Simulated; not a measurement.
# S2Si2U2, HSE06: a self-consistent calculation at fixed positions

Program: an electronic-structure code (development build), plane waves with its own PAW datasets. The cell matches entry 1537525 of the Crystallography Open Database, at 1.007 times its volume per atom.

## Input

Lengths are in Å, energies in eV and positions fractional. Keys for the starting density, mixing and convergence are left out.

```yaml
crystal:
  lattice:
    - [3.775564, 0.0, 0.0]
    - [0.0, 3.775564, 0.0]
    - [0.0, 0.0, 8.303836]
  atoms:
    - { symbol: S, position: [0.0, 0.0, 0.0] }
    - { symbol: S, position: [0.5, 0.5, 0.0] }
    - { symbol: Si, position: [0.0, 0.5, 0.635] }
    - { symbol: Si, position: [0.5, 0.0, 0.365] }
    - { symbol: U, position: [0.0, 0.5, 0.284] }
    - { symbol: U, position: [0.5, 0.0, 0.716] }
kpoints:
  mp_grid: { grid: [3, 3, 1], shift: [0, 0, 0] }
magnetization:
  spin_polarized: false
scf:
  occupations: { method: fermi_dirac }
hamiltonian:
  pseudopotentials: { kind: paw }
  xc: hse06
basis:
  ecutwfc: 420
```

## Result

The hybrid ran on the mesh above. Its free energy and density were then corrected to a 5×5×2 mesh, by adding the change that a PBE run showed between the two meshes.

- Free energy: -31257.2194 eV per cell, -5209.5366 eV per atom (its zero depends on the PAW datasets)
- Valence electrons: 48
- Spin: not polarised

Electrons near each atom are the smooth valence density's integral over a sphere (radii in Å: S 1.32, Si 1.40, U 1.40). The spheres may overlap, only waves up to 11 Å⁻¹ are summed, and the values aren't ionic charges.

| Atom | Electrons |
|---|---|
| S 1 | 5.23 |
| S 2 | 5.24 |
| Si 3 | 3.60 |
| Si 4 | 3.60 |
| U 5 | 10.87 |
| U 6 | 10.87 |

Long-wave Fourier components of the smooth valence density, as the integral over the cell of the density times exp(-iG·r), in electrons:

| h k l | d, Å | Re | Im |
|---|---|---|---|
| 0 0 1 | 8.304 | 0.98 | 0.00 |
| 0 0 2 | 4.152 | -7.80 | 0.00 |
| 0 1 0 | 3.776 | -0.05 | 0.00 |
| 1 0 0 | 3.776 | -0.05 | 0.00 |
| 0 1 1 | 3.437 | 0.01 | 10.4 |
| 0 1 -1 | 3.437 | 0.01 | -10.4 |
| 1 0 1 | 3.437 | 0.01 | -10.4 |
| 1 0 -1 | 3.437 | 0.01 | 10.4 |
| 0 1 2 | 2.793 | 0.05 | -2.15 |
| 0 1 -2 | 2.793 | 0.05 | 2.15 |
| 1 0 2 | 2.793 | 0.05 | 2.15 |
| 1 0 -2 | 2.793 | 0.05 | -2.15 |
| 0 0 3 | 2.768 | 11.5 | 0.00 |
| 1 1 0 | 2.670 | -5.71 | 0.00 |

A later search on this cell and these settings reached a lower state, so the state above isn't the ground state.
